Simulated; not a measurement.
# NbTlS2, PBE0: a self-consistent calculation at fixed positions

Program: an electronic-structure code (development build), plane waves with its own PAW datasets. The cell is a crystal's, with a point defect. It was generated, and needn't be a real material.

## Input

Lengths are in Å, energies in eV and positions fractional. Keys for the starting density, mixing and convergence are left out.

```yaml
crystal:
  lattice:
    - [1.843832, 3.14364, 0.043986]
    - [-1.791571, 3.113467, -0.024359]
    - [0.12769, 0.021171, 6.735797]
  atoms:
    - { symbol: Nb, position: [0.909576, 0.035236, 0.986424], spin: 1.0 }
    - { symbol: Tl, position: [0.971233, 0.973951, 0.494002], spin: 0.0 }
    - { symbol: S, position: [0.236364, 0.379881, 0.221993], spin: 0.0 }
    - { symbol: S, position: [0.569432, 0.738144, 0.793371], spin: 0.0 }
kpoints:
  mp_grid: { grid: [3, 4, 2], shift: [0, 0, 0] }
magnetization:
  spin_polarized: true
scf:
  occupations: { method: gaussian, width: 0.0212 }
hamiltonian:
  pseudopotentials: { kind: paw }
  xc: pbe0
basis:
  ecutwfc: 420
```

## Result

The hybrid ran on the mesh above. Its free energy and density were then corrected to a 6×6×3 mesh, by adding the change that a PBE run showed between the two meshes.

- Free energy: -17805.8126 eV per cell, -4451.4532 eV per atom (its zero depends on the PAW datasets)
- Valence electrons: 38
- k-points at the start of the run: 14
- Spin: collinear, with every site's spin moment under 0.01 μB

Electrons near each atom are the smooth valence density's integral over a sphere (radii in Å: Nb 1.40, Tl 1.40, S 1.32). The spheres may overlap, only waves up to 11 Å⁻¹ are summed, and the values aren't ionic charges.

| Atom | Electrons |
|---|---|
| Nb 1 | 11.29 |
| Tl 2 | 11.38 |
| S 3 | 5.49 |
| S 4 | 5.61 |

Long-wave Fourier components of the smooth valence density, as the integral over the cell of the density times exp(-iG·r), in electrons:

| h k l | d, Å | Re | Im |
|---|---|---|---|
| 0 0 1 | 6.732 | 2.17 | 0.42 |
| 0 0 2 | 3.366 | 9.48 | 2.40 |
| 1 0 0 | 3.164 | 10.8 | 3.54 |
| 1 1 0 | 3.128 | 10.3 | 4.07 |
| 0 1 0 | 3.119 | 11.7 | 0.51 |
| 1 0 1 | 2.904 | -5.46 | -0.07 |
| 0 1 -1 | 2.863 | 3.10 | -3.93 |
| 1 1 1 | 2.843 | 2.81 | 0.84 |
| 1 1 -1 | 2.831 | -4.39 | -1.60 |
| 1 0 -1 | 2.825 | 1.83 | 4.04 |
| 0 1 1 | 2.799 | -4.30 | -0.20 |
| 1 0 2 | 2.348 | 8.70 | 4.65 |
| 0 1 -2 | 2.322 | 11.5 | -1.99 |
| 1 1 2 | 2.298 | 10.9 | 4.62 |

This state isn't known to be the ground state.
